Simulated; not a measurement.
# PtOs2Br6, a composed functional: a self-consistent calculation at fixed positions

Program: an electronic-structure code (development build), plane waves with its own PAW datasets. The cell is a known structure type with other elements put in, at an estimated volume. It was generated, and needn't be a real material.

## Input

Lengths are in Å, energies in eV and positions fractional. Keys for the starting density, mixing and convergence are left out.

```yaml
crystal:
  lattice:
    - [0.0, 4.820829, 4.820829]
    - [4.820829, 0.0, 4.820829]
    - [4.820829, 4.820829, 0.0]
  atoms:
    - { symbol: Pt, position: [0.0, 0.0, 0.0] }
    - { symbol: Os, position: [0.25, 0.25, 0.25] }
    - { symbol: Os, position: [0.75, 0.75, 0.75] }
    - { symbol: Br, position: [0.76, 0.24, 0.24] }
    - { symbol: Br, position: [0.24, 0.76, 0.24] }
    - { symbol: Br, position: [0.24, 0.76, 0.76] }
    - { symbol: Br, position: [0.76, 0.24, 0.76] }
    - { symbol: Br, position: [0.24, 0.24, 0.76] }
    - { symbol: Br, position: [0.76, 0.76, 0.24] }
kpoints:
  mp_grid: { grid: [2, 2, 2], shift: [0, 0, 0] }
magnetization:
  spin_polarized: false
scf:
  occupations: { method: fermi_dirac }
hamiltonian:
  pseudopotentials: { kind: paw }
  xc:
    exchange: pbe
    correlation: pbe
    exx: [{ coeff: 0.294, omega: 1.096 }, { coeff: 0.094 }]
basis:
  ecutwfc: 420
```

## Result

The hybrid ran on the mesh above. Its free energy and density were then corrected to a 3×3×3 mesh, by adding the change that a PBE run showed between the two meshes.

- Free energy: -51987.7332 eV per cell, -5776.4148 eV per atom (its zero depends on the PAW datasets)
- Valence electrons: 92
- k-points at the start of the run: 3
- Spin: not polarised

Electrons near each atom are the smooth valence density's integral over a sphere (radii in Å: Pt 1.40, Os 1.40, Br 1.40). The spheres may overlap, only waves up to 11 Å⁻¹ are summed, and the values aren't ionic charges.

| Atom | Electrons |
|---|---|
| Pt 1 | 17.73 |
| Os 2 | 14.12 |
| Os 3 | 14.12 |
| Br 4 | 6.18 |
| Br 5 | 6.18 |
| Br 6 | 6.18 |
| Br 7 | 6.18 |
| Br 8 | 6.18 |
| Br 9 | 6.18 |

Long-wave Fourier components of the smooth valence density, as its integral over the cell times exp(-iG·r), in electrons:

| h k l | d, Å | Re | Im |
|---|---|---|---|
| 0 0 1 | 5.567 | 17.3 | 0.00 |
| 0 1 0 | 5.567 | 17.3 | 0.00 |
| 1 0 0 | 5.567 | 17.3 | 0.00 |
| 1 1 1 | 5.567 | 17.3 | 0.00 |
| 0 1 1 | 4.821 | -0.99 | 0.00 |
| 1 0 1 | 4.821 | -0.99 | 0.00 |
| 1 1 0 | 4.821 | -0.99 | 0.00 |
| 0 1 -1 | 3.409 | 25.2 | 0.00 |
| 1 0 -1 | 3.409 | 25.2 | 0.00 |
| 1 1 2 | 3.409 | 25.2 | 0.00 |
| 1 2 1 | 3.409 | 25.2 | 0.00 |
| 1 -1 0 | 3.409 | 25.2 | 0.00 |
| 2 1 1 | 3.409 | 25.2 | 0.00 |
| 1 1 -1 | 2.907 | 10.2 | 0.00 |

This state isn't known to be the ground state.
